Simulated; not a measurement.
# Br2Cu4I6, r2SCAN: a self-consistent calculation at fixed positions

Program: an electronic-structure code (development build), plane waves with its own PAW datasets. The cell is a slab in vacuum. It was generated, and needn't be a real material.

## Input

Lengths are in Å, energies in eV and positions fractional. Keys for the starting density, mixing and convergence are left out.

```yaml
crystal:
  lattice:
    - [8.169159, 0.0, 0.0]
    - [-0.024831, -6.027728, 0.0]
    - [0.0, 0.0, 19.529858]
  atoms:
    - { symbol: Br, position: [0.497853, 0.745479, 0.332874] }
    - { symbol: Br, position: [0.274559, 0.253991, 0.073947] }
    - { symbol: Cu, position: [0.764362, 0.99088, 0.14305] }
    - { symbol: Cu, position: [0.008052, 0.481843, 0.270005] }
    - { symbol: Cu, position: [0.015088, 0.99793, 0.267436] }
    - { symbol: Cu, position: [0.770242, 0.489556, 0.141111] }
    - { symbol: I, position: [0.024219, 0.764623, 0.154316] }
    - { symbol: I, position: [0.744841, 0.236186, 0.252487] }
    - { symbol: I, position: [0.529516, 0.742825, 0.135533] }
    - { symbol: I, position: [0.258079, 0.246127, 0.269561] }
    - { symbol: I, position: [0.814557, 0.231437, 0.040696] }
    - { symbol: I, position: [0.963666, 0.742593, 0.366678] }
kpoints:
  mp_grid: { grid: [3, 3, 1], shift: [0.5, 0.5, 0.0] }
magnetization:
  spin_polarized: false
scf:
  occupations: { method: cold, width: 0.2441 }
  lower_state_search: "off"
hamiltonian:
  pseudopotentials: { kind: paw }
  xc: r2scan
basis:
  ecutwfc: 500
```

## Result

- Free energy: -77278.4361 eV per cell, -6439.8697 eV per atom (its zero depends on the PAW datasets)
- Energy extrapolated to zero smearing: -77278.4373 eV per cell
- Valence electrons: 192
- k-points at the start of the run: 5
- Spin: not polarised

Electrons near each atom are the smooth valence density's integral over a sphere (radii in Å: Br 1.40, Cu 1.40, I 1.40). The spheres may overlap, only waves up to 11 Å⁻¹ are summed, and the values aren't ionic charges.

| Atom | Electrons |
|---|---|
| Br 1 | 5.88 |
| Br 2 | 5.87 |
| Cu 3 | 18.68 |
| Cu 4 | 18.51 |
| Cu 5 | 18.56 |
| Cu 6 | 18.50 |
| I 7 | 15.12 |
| I 8 | 15.13 |
| I 9 | 15.11 |
| I 10 | 15.09 |
| I 11 | 15.11 |
| I 12 | 15.12 |

Long-wave Fourier components of the smooth valence density, as its integral over the cell times exp(-iG·r), in electrons:

| h k l | d, Å | Re | Im |
|---|---|---|---|
| 0 0 1 | 19.530 | 45.1 | -152 |
| 0 0 2 | 9.765 | -70.0 | -45.2 |
| 1 0 0 | 8.169 | 52.9 | 45.4 |
| 1 0 1 | 7.536 | 24.0 | -14.6 |
| 1 0 -1 | 7.536 | -33.9 | 76.4 |
| 0 0 3 | 6.510 | -10.5 | 9.57 |
| 1 0 2 | 6.266 | 6.18 | 15.3 |
| 1 0 -2 | 6.266 | -68.7 | -9.10 |
| 0 1 0 | 6.028 | 3.13 | -1.82 |
| 0 1 1 | 5.760 | 4.04 | -13.9 |
| 0 1 -1 | 5.760 | 0.75 | -9.46 |
| 0 1 2 | 5.129 | 0.23 | 0.42 |
| 0 1 -2 | 5.129 | -2.37 | 5.10 |
| 1 0 3 | 5.091 | 38.8 | -2.32 |

This state isn't known to be the ground state.
